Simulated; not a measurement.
# AgMnO2, LDA with spin-orbit coupling: a self-consistent calculation at fixed positions

Program: an electronic-structure code (development build), plane waves with its own PAW datasets. The cell is a known structure type with other elements put in, then strained and with its atoms displaced. It was generated, and needn't be a real material.

## Input

Lengths are in Å, energies in eV and positions fractional. Keys for the starting density, mixing and convergence are left out.

```yaml
crystal:
  lattice:
    - [0.048698, 2.925885, 0.093859]
    - [2.827876, -1.416254, -0.118857]
    - [1.682083, -0.160647, -5.850112]
  atoms:
    - { symbol: Ag, position: [0.499086, 0.994688, 0.496706] }
    - { symbol: Mn, position: [0.014973, 0.998503, 0.994059], spin: 4.5, spin_axis: [0.27624, -0.02638, -0.96073] }
    - { symbol: O, position: [0.424277, 0.85734, 0.854388] }
    - { symbol: O, position: [0.572661, 0.146646, 0.150094] }
kpoints:
  mp_grid: { grid: [7, 7, 3], shift: [0.5, 0.5, 0.0] }
magnetization:
  noncollinear: true
  spin_orbit: true
scf:
  occupations: { method: cold, width: 0.1043 }
hamiltonian:
  pseudopotentials: { kind: paw_fr }
  xc: lda
basis:
  ecutwfc: 420
```

## Result

- Free energy: -12410.7632 eV per cell, -3102.6908 eV per atom (its zero depends on the PAW datasets)
- Energy extrapolated to zero smearing: -12410.7632 eV per cell
- Valence electrons: 46
- k-points at the start of the run: 147
- Spin: spinor wavefunctions
- Total spin moment of the cell: about (-3.2, 0.1, -2.2) μB

Electrons near each atom are the smooth valence density's integral over a sphere (radii in Å: Ag 1.40, Mn 1.40, O 0.95). The spheres may overlap, only waves up to 11 Å⁻¹ are summed, and the values aren't ionic charges. The spin moments are the program's own, under a smooth weight round each atom that overlaps its neighbours', so an atom can show some of a neighbour's spin and they needn't add up to the total.

| Atom | Electrons | Spin moment (x, y, z), μB |
|---|---|---|
| Ag 1 | 18.17 | -0.04, 0.00, -0.03 |
| Mn 2 | 15.88 | -2.69, 0.08, -1.85 |
| O 3 | 5.79 | -0.57, 0.02, -0.39 |
| O 4 | 5.76 | -0.47, 0.01, -0.32 |

Long-wave Fourier components of the smooth valence density, as its integral over the cell times exp(-iG·r), in electrons:

| h k l | d, Å | Re | Im |
|---|---|---|---|
| 0 0 1 | 5.797 | 3.11 | 0.04 |
| 0 0 2 | 2.898 | 19.9 | 1.33 |
| 0 1 1 | 2.809 | -4.33 | -0.12 |
| 0 1 0 | 2.719 | 26.3 | 0.42 |
| 1 0 0 | 2.628 | -9.12 | -1.03 |
| 1 -1 0 | 2.520 | -8.77 | -0.81 |
| 1 -1 -1 | 2.498 | 18.2 | -1.85 |
| 1 0 1 | 2.476 | 18.4 | -0.23 |
| 0 1 2 | 2.373 | 12.1 | 1.79 |
| 1 0 -1 | 2.319 | 12.1 | -1.43 |
| 0 1 -1 | 2.217 | 5.54 | -0.35 |
| 1 -1 1 | 2.161 | 11.4 | -0.66 |
| 1 -1 -2 | 2.119 | 3.13 | -0.56 |
| 1 0 2 | 2.038 | 3.29 | -0.63 |

This state isn't known to be the ground state.
